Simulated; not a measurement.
# Eu2H2I2, a composed functional: a self-consistent calculation at fixed positions

Program: an electronic-structure code (development build), plane waves with its own PAW datasets. The cell is a known structure type with other elements put in, at an estimated volume. It was generated, and needn't be a real material.

## Input

Lengths are in Å, energies in eV and positions fractional. Keys for the starting density, mixing and convergence are left out.

```yaml
crystal:
  lattice:
    - [4.241205, 0.0, 0.0]
    - [0.0, 4.241205, 0.0]
    - [0.0, 0.0, 9.314815]
  atoms:
    - { symbol: Eu, position: [0.0, 0.5, 0.16] }
    - { symbol: Eu, position: [0.5, 0.0, 0.84] }
    - { symbol: H, position: [0.0, 0.0, 0.0] }
    - { symbol: H, position: [0.5, 0.5, 0.0] }
    - { symbol: I, position: [0.0, 0.5, 0.675] }
    - { symbol: I, position: [0.5, 0.0, 0.325] }
kpoints:
  mp_grid: { grid: [3, 3, 1], shift: [0, 0, 0] }
magnetization:
  spin_polarized: false
scf:
  occupations: { method: gaussian, width: 0.257 }
hamiltonian:
  pseudopotentials: { kind: paw }
  xc:
    exchange: pbe
    correlation: pbe
    exx: { coeff: 0.17, omega: 0.169 }
basis:
  ecutwfc: 420
```

## Result

The hybrid ran on the mesh above. Its free energy and density were then corrected to a 4×4×2 mesh, by adding the change that a PBE run showed between the two meshes.

- Free energy: -32589.5928 eV per cell, -5431.5988 eV per atom (its zero depends on the PAW datasets)
- Valence electrons: 70
- Spin: not polarised

Electrons near each atom are the smooth valence density's integral over a sphere (radii in Å: Eu 1.40, H 0.66, I 1.40). The spheres may overlap, only waves up to 11 Å⁻¹ are summed, and the values aren't ionic charges.

| Atom | Electrons |
|---|---|
| Eu 1 | 14.66 |
| Eu 2 | 14.66 |
| H 3 | 0.62 |
| H 4 | 0.62 |
| I 5 | 15.13 |
| I 6 | 15.13 |

Long-wave Fourier components of the smooth valence density, as its integral over the cell times exp(-iG·r), in electrons:

| h k l | d, Å | Re | Im |
|---|---|---|---|
| 0 0 1 | 9.315 | 4.33 | 0.00 |
| 0 0 2 | 4.657 | -24.8 | 0.00 |
| 1 0 0 | 4.241 | 0.00 | -0.03 |
| 0 1 1 | 3.860 | 0.00 | -2.19 |
| 0 1 -1 | 3.860 | 0.00 | 2.19 |
| 1 0 1 | 3.860 | 0.00 | 2.17 |
| 1 0 -1 | 3.860 | 0.00 | -2.21 |
| 0 1 2 | 3.136 | 0.00 | 35.2 |
| 0 1 -2 | 3.136 | 0.00 | -35.2 |
| 1 0 2 | 3.136 | 0.00 | -35.2 |
| 1 0 -2 | 3.136 | 0.00 | 35.2 |
| 0 0 3 | 3.105 | 2.24 | 0.00 |
| 1 1 0 | 2.999 | -37.9 | 0.00 |
| 1 -1 0 | 2.999 | -37.9 | 0.00 |

This state isn't known to be the ground state.
